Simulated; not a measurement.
# Ru2O4, LDA with spin-orbit coupling: a self-consistent calculation at fixed positions

Program: an electronic-structure code (development build), plane waves with its own PAW datasets. The cell is strained, with displaced atoms. It was generated, and needn't be a real material.

## Input

Lengths are in Å, energies in eV and positions fractional. Keys for the starting density, mixing and convergence are left out.

```yaml
crystal:
  lattice:
    - [4.630672, 0.026885, 0.022991]
    - [0.026885, 4.634805, 0.25016]
    - [0.015849, 0.172455, 3.098833]
  atoms:
    - { symbol: Ru, position: [0.006357, 0.986907, 0.976838], spin: 2, spin_axis: [0.99997, 0.00581, 0.00496] }
    - { symbol: Ru, position: [0.490454, 0.510062, 0.498151], spin: 2, spin_axis: [0.99997, 0.00581, 0.00496] }
    - { symbol: O, position: [0.310228, 0.300225, 0.003342] }
    - { symbol: O, position: [0.190671, 0.813753, 0.510704] }
    - { symbol: O, position: [0.693547, 0.704243, 0.006897] }
    - { symbol: O, position: [0.804569, 0.170724, 0.494531] }
kpoints:
  mp_grid: { grid: [4, 4, 6], shift: [0.5, 0.0, 0.0] }
magnetization:
  noncollinear: true
  spin_orbit: true
scf:
  occupations: { method: methfessel_paxton, width: 0.0213 }
hamiltonian:
  pseudopotentials: { kind: paw_fr }
  xc: lda
basis:
  ecutwfc: 420
```

## Result

- Free energy: -13736.3365 eV per cell, -2289.3894 eV per atom (its zero depends on the PAW datasets)
- Energy extrapolated to zero smearing: -13736.3365 eV per cell
- Valence electrons: 56
- k-points at the start of the run: 96
- Spin: spinor wavefunctions, with every site's spin moment under 0.01 μB

Electrons near each atom are the smooth valence density's integral over a sphere (radii in Å: Ru 1.40, O 0.95). The spheres may overlap, only waves up to 11 Å⁻¹ are summed, and the values aren't ionic charges.

| Atom | Electrons |
|---|---|
| Ru 1 | 15.84 |
| Ru 2 | 15.54 |
| O 3 | 5.64 |
| O 4 | 5.72 |
| O 5 | 5.66 |
| O 6 | 5.64 |

Long-wave Fourier components of the smooth valence density, as the integral over the cell of the density times exp(-iG·r), in electrons:

| h k l | d, Å | Re | Im |
|---|---|---|---|
| 1 0 0 | 4.630 | -0.09 | -1.13 |
| 0 1 0 | 4.614 | 1.41 | 2.05 |
| 1 1 0 | 3.286 | 22.3 | 1.18 |
| 1 -1 0 | 3.251 | 22.8 | 0.28 |
| 0 0 1 | 3.085 | -0.11 | 1.15 |
| 0 1 1 | 2.705 | 10.7 | 1.48 |
| 1 0 1 | 2.578 | 11.1 | 1.56 |
| 1 0 -1 | 2.557 | 10.0 | -1.25 |
| 0 1 -1 | 2.444 | 10.1 | -1.28 |
| 1 1 1 | 2.350 | -12.8 | 1.33 |
| 1 -1 -1 | 2.321 | 11.4 | -2.56 |
| 2 0 0 | 2.315 | 3.75 | 0.25 |
| 0 2 0 | 2.307 | 4.02 | 0.01 |
| 1 -1 1 | 2.163 | 11.3 | -1.19 |

This state isn't known to be the ground state.
